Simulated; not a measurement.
# BiCl4Cu2S2, PBE: a self-consistent calculation at fixed positions

Program: an electronic-structure code (development build), plane waves with its own PAW datasets. The cell is a crystal's, with a point defect. It was generated, and needn't be a real material.

## Input

Lengths are in Å, energies in eV and positions fractional. Keys for the starting density, mixing and convergence are left out.

```yaml
crystal:
  lattice:
    - [3.983843, -0.003599, -0.000955]
    - [1.997718, -6.35813, 0.023908]
    - [0.002069, 0.032793, -8.553417]
  atoms:
    - { symbol: Bi, position: [0.687325, 0.596504, 0.249254], spin: 0.0 }
    - { symbol: Cl, position: [0.349832, 0.296839, 0.438966], spin: 0.0 }
    - { symbol: Cl, position: [0.638505, 0.705825, 0.938718], spin: 0.0 }
    - { symbol: Cl, position: [0.650142, 0.69447, 0.564614], spin: 0.0 }
    - { symbol: Cl, position: [0.351173, 0.295494, 0.063403], spin: 0.0 }
    - { symbol: Cu, position: [0.012041, 0.994252, 0.492197], spin: 1.0 }
    - { symbol: Cu, position: [0.017886, 0.012122, 0.994478], spin: -1.0 }
    - { symbol: S, position: [0.937008, 0.122038, 0.746612], spin: 0.0 }
    - { symbol: S, position: [0.038387, 0.890746, 0.261822], spin: 0.0 }
kpoints:
  mp_grid: { grid: [5, 3, 2], shift: [0.0, 0.0, 0.0] }
magnetization:
  spin_polarized: true
scf:
  occupations: { method: fermi_dirac, width: 0.1029 }
hamiltonian:
  pseudopotentials: { kind: paw }
  xc: pbe
total_charge: -1
basis:
  ecutwfc: 420
```

## Result

- Free energy: -31766.3152 eV per cell, -3529.5906 eV per atom (its zero depends on the PAW datasets)
- Energy extrapolated to zero smearing: -31766.2176 eV per cell
- Valence electrons: 94
- k-points at the start of the run: 16
- Spin: collinear
- Total spin moment of the cell: about -1.6 μB

Electrons near each atom are the smooth valence density's integral over a sphere (radii in Å: Bi 1.40, Cl 1.28, Cu 1.40, S 1.32). The spheres may overlap, only waves up to 11 Å⁻¹ are summed, and the values aren't ionic charges. The spin moments are the program's own, from other spheres that don't overlap.

| Atom | Electrons | Spin moment, μB |
|---|---|---|
| Bi 1 | 12.59 | 0.00 |
| Cl 2 | 6.17 | -0.06 |
| Cl 3 | 6.17 | -0.06 |
| Cl 4 | 6.17 | -0.07 |
| Cl 5 | 6.18 | -0.05 |
| Cu 6 | 18.55 | -0.18 |
| Cu 7 | 18.29 | -0.24 |
| S 8 | 5.15 | -0.50 |
| S 9 | 5.51 | -0.01 |

Long-wave Fourier components of the smooth valence density, as its integral over the cell times exp(-iG·r), in electrons:

| h k l | d, Å | Re | Im |
|---|---|---|---|
| 0 0 1 | 8.553 | -0.45 | -13.6 |
| 0 1 0 | 6.356 | 25.2 | 5.96 |
| 0 1 -1 | 5.121 | -4.48 | -10.6 |
| 0 1 1 | 5.083 | 4.43 | 6.88 |
| 0 0 2 | 4.277 | 28.5 | 2.85 |
| 1 1 0 | 3.804 | 25.2 | -12.9 |
| 1 0 0 | 3.800 | 23.5 | 6.11 |
| 0 1 -2 | 3.561 | 30.1 | -8.87 |
| 0 1 2 | 3.536 | 29.3 | -2.42 |
| 1 1 -1 | 3.478 | 0.34 | -4.37 |
| 1 0 1 | 3.476 | 0.50 | 2.39 |
| 1 1 1 | 3.473 | -1.43 | -0.53 |
| 1 0 -1 | 3.469 | -1.74 | -3.58 |
| 0 2 0 | 3.178 | 20.6 | -9.09 |

This state isn't known to be the ground state.
